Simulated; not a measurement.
# Y3Re3Zr3, r2SCAN +U: a self-consistent calculation at fixed positions

Program: an electronic-structure code (development build), plane waves with its own PAW datasets. The cell is a known structure type with other elements put in, then strained and with its atoms displaced. It was generated, and needn't be a real material.

## Input

Lengths are in Å, energies in eV and positions fractional. Keys for the starting density, mixing and convergence are left out.

```yaml
crystal:
  lattice:
    - [3.898923, 6.574471, 0.140001]
    - [-3.629601, 6.418978, 0.157473]
    - [-0.009437, 0.092767, 3.960582]
  atoms:
    - { symbol: "Y", position: [0.588881, 0.427012, 0.541495] }
    - { symbol: "Y", position: [0.412975, 0.991336, 0.523541] }
    - { symbol: "Y", position: [0.037259, 0.582421, 0.509766] }
    - { symbol: Re, position: [0.34232, 0.327398, 0.986011] }
    - { symbol: Re, position: [0.67343, 0.649524, 0.019458] }
    - { symbol: Re, position: [0.011311, 0.049204, 0.472262] }
    - { symbol: Zr, position: [0.233892, 0.756038, 0.996626] }
    - { symbol: Zr, position: [0.767417, 0.995607, 0.054771] }
    - { symbol: Zr, position: [0.016094, 0.258859, 0.964667] }
kpoints:
  mp_grid: { grid: [3, 3, 5], shift: [0.5, 0.5, 0.0] }
magnetization:
  spin_polarized: false
scf:
  occupations: { method: methfessel_paxton, width: 0.0974 }
  lower_state_search: "off"
hamiltonian:
  pseudopotentials: { kind: paw }
  xc: r2scan
  hubbard:
    projectors: all-electron-ortho-atomic
    sites: [{ species: Zr, l: d, u_eff: 6.83 }]
basis:
  ecutwfc: 500
```

## Result

- Free energy: -56783.9551 eV per cell, -6309.3283 eV per atom (its zero depends on the PAW datasets)
- Energy extrapolated to zero smearing: -56783.9551 eV per cell
- Valence electrons: 114
- k-points at the start of the run: 23
- Spin: not polarised

Electrons near each atom are the smooth valence density's integral over a sphere (radii in Å: Y 1.40, Re 1.40, Zr 1.40). The spheres may overlap, only waves up to 11 Å⁻¹ are summed, and the values aren't ionic charges.

| Atom | Electrons |
|---|---|
| Y 1 | 9.11 |
| Y 2 | 9.07 |
| Y 3 | 9.09 |
| Re 4 | 13.81 |
| Re 5 | 13.71 |
| Re 6 | 14.21 |
| Zr 7 | 10.01 |
| Zr 8 | 9.93 |
| Zr 9 | 10.29 |

Eigenvalues of the Hubbard occupation matrices (for one spin):

- Zr 7 4d: 0.16 0.18 0.23 0.31 0.45
- Zr 8 4d: 0.12 0.14 0.19 0.21 0.64
- Zr 9 4d: 0.22 0.24 0.26 0.31 0.35

Long-wave Fourier components of the smooth valence density, as its integral over the cell times exp(-iG·r), in electrons:

| h k l | d, Å | Re | Im |
|---|---|---|---|
| 1 0 0 | 6.629 | 5.29 | -3.39 |
| 1 1 0 | 6.487 | 4.17 | -4.36 |
| 0 1 0 | 6.394 | 1.37 | -3.79 |
| 0 0 1 | 3.957 | 12.5 | 0.33 |
| 2 1 0 | 3.819 | 15.9 | -2.22 |
| 1 -1 0 | 3.762 | 15.8 | 2.81 |
| 1 2 0 | 3.684 | 11.7 | -1.23 |
| 1 1 1 | 3.450 | -5.98 | 2.25 |
| 1 0 1 | 3.426 | -2.82 | -0.65 |
| 0 1 1 | 3.408 | -5.06 | -2.78 |
| 1 0 -1 | 3.371 | -10.4 | 3.59 |
| 0 1 -1 | 3.324 | -10.9 | 6.07 |
| 2 0 0 | 3.314 | 4.54 | -4.44 |
| 1 1 -1 | 3.311 | -9.16 | 4.58 |

This state isn't known to be the ground state.
